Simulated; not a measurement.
# CuO2Ca2Br2, r2SCAN +U: a self-consistent calculation at fixed positions

Program: an electronic-structure code (development build), plane waves with its own PAW datasets. The cell matches entry 2002175 of the Crystallography Open Database, at 0.964 times its volume per atom.

## Input

Lengths are in Å, energies in eV and positions fractional. Keys for the starting density, mixing and convergence are left out.

```yaml
crystal:
  lattice:
    - [-1.91367723, 1.91367723, 8.5258642]
    - [1.91367723, -1.91367723, 8.5258642]
    - [1.91367723, 1.91367723, -8.5258642]
  atoms:
    - { symbol: Cu, position: [0.0, 0.0, 0.0] }
    - { symbol: O, position: [0.5, 0.0, 0.5] }
    - { symbol: O, position: [0.0, 0.5, 0.5] }
    - { symbol: Ca, position: [0.4097, 0.4097, 0.0] }
    - { symbol: Ca, position: [0.5903, 0.5903, 0.0] }
    - { symbol: Br, position: [0.1707, 0.1707, 0.0] }
    - { symbol: Br, position: [0.8293, 0.8293, 0.0] }
kpoints:
  mp_grid: { grid: [5, 5, 7], shift: [0.5, 0.5, 0.0] }
magnetization:
  spin_polarized: true
scf:
  occupations: { method: fermi_dirac, width: 0.035 }
hamiltonian:
  pseudopotentials: { kind: paw }
  xc: r2scan
  hubbard:
    projectors: all-electron-ortho-atomic
    sites: [{ species: Cu, l: d, u_eff: 6.72 }]
basis:
  ecutwfc: 500
```

## Result

- Free energy: -17006.1066 eV per cell, -2429.4438 eV per atom (its zero depends on the PAW datasets)
- Energy extrapolated to zero smearing: -17006.1065 eV per cell
- Valence electrons: 65
- k-points at the start of the run: 54
- Spin: collinear
- Total spin moment of the cell: about 1.0 μB

Electrons near each atom are the smooth valence density's integral over a sphere (radii in Å: Cu 1.40, O 0.95, Ca 1.40, Br 1.40). The spheres may overlap, only waves up to 11 Å⁻¹ are summed, and the values aren't ionic charges. The spin moments are the program's own, from other spheres that don't overlap.

| Atom | Electrons | Spin moment, μB |
|---|---|---|
| Cu 1 | 19.33 | 0.75 |
| O 2 | 5.78 | 0.12 |
| O 3 | 5.78 | 0.12 |
| Ca 4 | 8.50 | 0.00 |
| Ca 5 | 8.50 | 0.00 |
| Br 6 | 6.18 | 0.00 |
| Br 7 | 6.18 | 0.00 |

Eigenvalues of the Hubbard occupation matrices (spin up; spin down):

- Cu 1 3d: 0.99 0.99 1.00 1.00 1.00; 0.29 0.98 1.00 1.00 1.00

Long-wave Fourier components of the smooth valence density, as its integral over the cell times exp(-iG·r), in electrons:

| h k l | d, Å | Re | Im |
|---|---|---|---|
| 1 1 -1 | 8.526 | 30.7 | 0.00 |
| 2 2 -2 | 4.263 | 14.1 | 0.00 |
| 0 1 0 | 3.734 | 8.44 | 0.00 |
| 0 1 -1 | 3.734 | 8.44 | 0.00 |
| 1 0 0 | 3.734 | 8.44 | 0.00 |
| 1 0 -1 | 3.734 | 8.44 | 0.00 |
| 2 1 -2 | 3.175 | 9.80 | 0.00 |
| 1 2 -2 | 3.175 | 9.80 | 0.00 |
| 1 2 -1 | 3.175 | 9.80 | 0.00 |
| 2 1 -1 | 3.175 | 9.80 | 0.00 |
| 3 3 -3 | 2.842 | 17.5 | 0.00 |
| 0 0 1 | 2.706 | 20.1 | 0.00 |
| 1 -1 0 | 2.706 | 20.1 | 0.00 |
| 2 0 -1 | 2.579 | 7.21 | 0.00 |

This state isn't known to be the ground state.
